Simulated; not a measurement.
# Li2Mn4O8, r2SCAN: a self-consistent calculation at fixed positions

Program: an electronic-structure code (development build), plane waves with its own PAW datasets. The cell is a slab in vacuum. It was generated, and needn't be a real material.

## Input

Lengths are in Å, energies in eV and positions fractional. Keys for the starting density, mixing and convergence are left out.

```yaml
crystal:
  lattice:
    - [5.70035, 0.0, 0.0]
    - [0.231105, -5.898965, 0.0]
    - [0.0, 0.0, 20.42301219]
  atoms:
    - { symbol: Li, position: [0.822132, 0.438806, 0.52216571] }
    - { symbol: Li, position: [0.806922, 0.917419, 0.41619718] }
    - { symbol: Mn, position: [0.286236, 0.665164, 0.46829614] }
    - { symbol: Mn, position: [0.550649, 0.923756, 0.58343993] }
    - { symbol: Mn, position: [0.341937, 0.17251, 0.47273462] }
    - { symbol: Mn, position: [0.059811, 0.93003, 0.58380282] }
    - { symbol: O, position: [0.81301, 0.667518, 0.56552488] }
    - { symbol: O, position: [0.133161, 0.918015, 0.47222497] }
    - { symbol: O, position: [0.819486, 0.139625, 0.56688793] }
    - { symbol: O, position: [0.532254, 0.933995, 0.46030288] }
    - { symbol: O, position: [0.586551, 0.432627, 0.46825546] }
    - { symbol: O, position: [0.322573, 0.173293, 0.55931419] }
    - { symbol: O, position: [0.03654, 0.425449, 0.47219068] }
    - { symbol: O, position: [0.349442, 0.729294, 0.57119561] }
kpoints:
  mp_grid: { grid: [3, 3, 1], shift: [0.0, 0.0, 0.0] }
magnetization:
  spin_polarized: false
scf:
  occupations: { method: gaussian, width: 0.1867 }
  lower_state_search: "off"
hamiltonian:
  pseudopotentials: { kind: paw }
  xc: r2scan
efield:
  axis: 3
  dipole_correction: true
basis:
  ecutwfc: 500
```

## Result

- Free energy: -20562.7681 eV per cell, -1468.7692 eV per atom (its zero depends on the PAW datasets)
- Energy extrapolated to zero smearing: -20562.6074 eV per cell
- Valence electrons: 114
- k-points at the start of the run: 5
- Spin: not polarised

Electrons near each atom are the smooth valence density's integral over a sphere (radii in Å: Li 1.40, Mn 1.40, O 0.95). The spheres may overlap, only waves up to 11 Å⁻¹ are summed, and the values aren't ionic charges.

| Atom | Electrons |
|---|---|
| Li 1 | 6.11 |
| Li 2 | 2.93 |
| Mn 3 | 15.01 |
| Mn 4 | 15.19 |
| Mn 5 | 15.48 |
| Mn 6 | 14.58 |
| O 7 | 5.53 |
| O 8 | 5.74 |
| O 9 | 5.58 |
| O 10 | 5.69 |
| O 11 | 5.51 |
| O 12 | 5.64 |
| O 13 | 5.54 |
| O 14 | 5.71 |

Long-wave Fourier components of the smooth valence density, as the integral over the cell of the density times exp(-iG·r), in electrons:

| h k l | d, Å | Re | Im |
|---|---|---|---|
| 0 0 1 | 20.423 | -106 | 13.3 |
| 0 0 2 | 10.211 | 83.0 | -21.1 |
| 0 0 3 | 6.808 | -52.0 | 20.2 |
| 0 1 0 | 5.899 | 25.0 | 12.9 |
| 1 0 0 | 5.696 | -10.7 | -20.6 |
| 0 1 1 | 5.667 | -26.8 | 0.64 |
| 0 1 -1 | 5.667 | -15.8 | -22.2 |
| 1 0 1 | 5.487 | 6.65 | 22.0 |
| 1 0 -1 | 5.487 | 14.1 | 18.6 |
| 0 1 2 | 5.108 | 20.6 | -14.2 |
| 0 1 -2 | 5.108 | 2.26 | 24.6 |
| 0 0 4 | 5.106 | 20.4 | -10.1 |
| 1 0 2 | 4.974 | -1.88 | -22.9 |
| 1 0 -2 | 4.974 | -16.6 | -16.1 |

This state isn't known to be the ground state. Spin polarisation was switched off, and a magnetic state may lie much lower.
